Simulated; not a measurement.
# I6C2H2, a composed functional: a self-consistent calculation at fixed positions

Program: an electronic-structure code (development build), plane waves with its own PAW datasets. The cell is strained, with displaced atoms. It was generated, and needn't be a real material.

## Input

Lengths are in Å, energies in eV and positions fractional. Keys for the starting density, mixing and convergence are left out.

```yaml
crystal:
  lattice:
    - [3.430304, 5.852112, -0.060406]
    - [-3.581081, 5.939163, -0.059778]
    - [-0.000692, -0.0765, 7.712853]
  atoms:
    - { symbol: I, position: [0.352666, 0.686684, 0.99833] }
    - { symbol: I, position: [0.320875, 0.068429, 0.490033] }
    - { symbol: I, position: [0.94465, 0.361757, 0.020516] }
    - { symbol: I, position: [0.636686, 0.318699, 0.496876] }
    - { symbol: I, position: [0.699192, 0.947296, 0.013461] }
    - { symbol: I, position: [0.054166, 0.648433, 0.506281] }
    - { symbol: C, position: [0.679842, 0.66387, 0.079853] }
    - { symbol: C, position: [0.344789, 0.340888, 0.60127] }
    - { symbol: H, position: [0.687307, 0.637309, 0.258302] }
    - { symbol: H, position: [0.316234, 0.362883, 0.734583] }
kpoints:
  mp_grid: { grid: [3, 3, 3], shift: [0.0, 0.5, 0.0] }
magnetization:
  spin_polarized: false
scf:
  occupations: { method: fermi_dirac, width: 0.1035 }
  lower_state_search: "off"
hamiltonian:
  pseudopotentials: { kind: paw }
  xc:
    exchange: { pbe: { weight: 1.0, kappa: 0.471, mu: 0.2115 } }
    correlation: lda
basis:
  ecutwfc: 420
```

## Result

- Free energy: -45869.5459 eV per cell, -4586.9546 eV per atom (its zero depends on the PAW datasets)
- Energy extrapolated to zero smearing: -45869.5458 eV per cell
- Valence electrons: 112
- k-points at the start of the run: 14
- Spin: not polarised

Electrons near each atom are the smooth valence density's integral over a sphere (radii in Å: I 1.40, C 1.06, H 0.66). The spheres may overlap, only waves up to 11 Å⁻¹ are summed, and the values aren't ionic charges.

| Atom | Electrons |
|---|---|
| I 1 | 15.08 |
| I 2 | 15.13 |
| I 3 | 15.18 |
| I 4 | 15.16 |
| I 5 | 15.13 |
| I 6 | 15.09 |
| C 7 | 3.77 |
| C 8 | 4.00 |
| H 9 | 0.61 |
| H 10 | 0.93 |

Long-wave Fourier components of the smooth valence density, as its integral over the cell times exp(-iG·r), in electrons:

| h k l | d, Å | Re | Im |
|---|---|---|---|
| 0 0 1 | 7.712 | -0.06 | -3.36 |
| 0 1 0 | 6.093 | -7.56 | -0.46 |
| 1 0 0 | 5.959 | -5.72 | 0.40 |
| 1 1 0 | 5.893 | -5.17 | 3.29 |
| 0 1 -1 | 4.804 | -1.59 | 19.3 |
| 0 1 1 | 4.758 | 2.16 | 16.9 |
| 1 0 -1 | 4.740 | -3.25 | 18.2 |
| 1 1 -1 | 4.729 | 7.04 | -19.5 |
| 1 0 1 | 4.691 | 7.99 | 16.7 |
| 1 1 1 | 4.638 | -4.65 | -15.7 |
| 0 0 2 | 3.856 | 72.4 | -9.19 |
| 1 -1 0 | 3.505 | -23.4 | -1.53 |
| 1 2 0 | 3.465 | -29.6 | 3.56 |
| 2 1 0 | 3.391 | -20.3 | -0.26 |

This state isn't known to be the ground state.
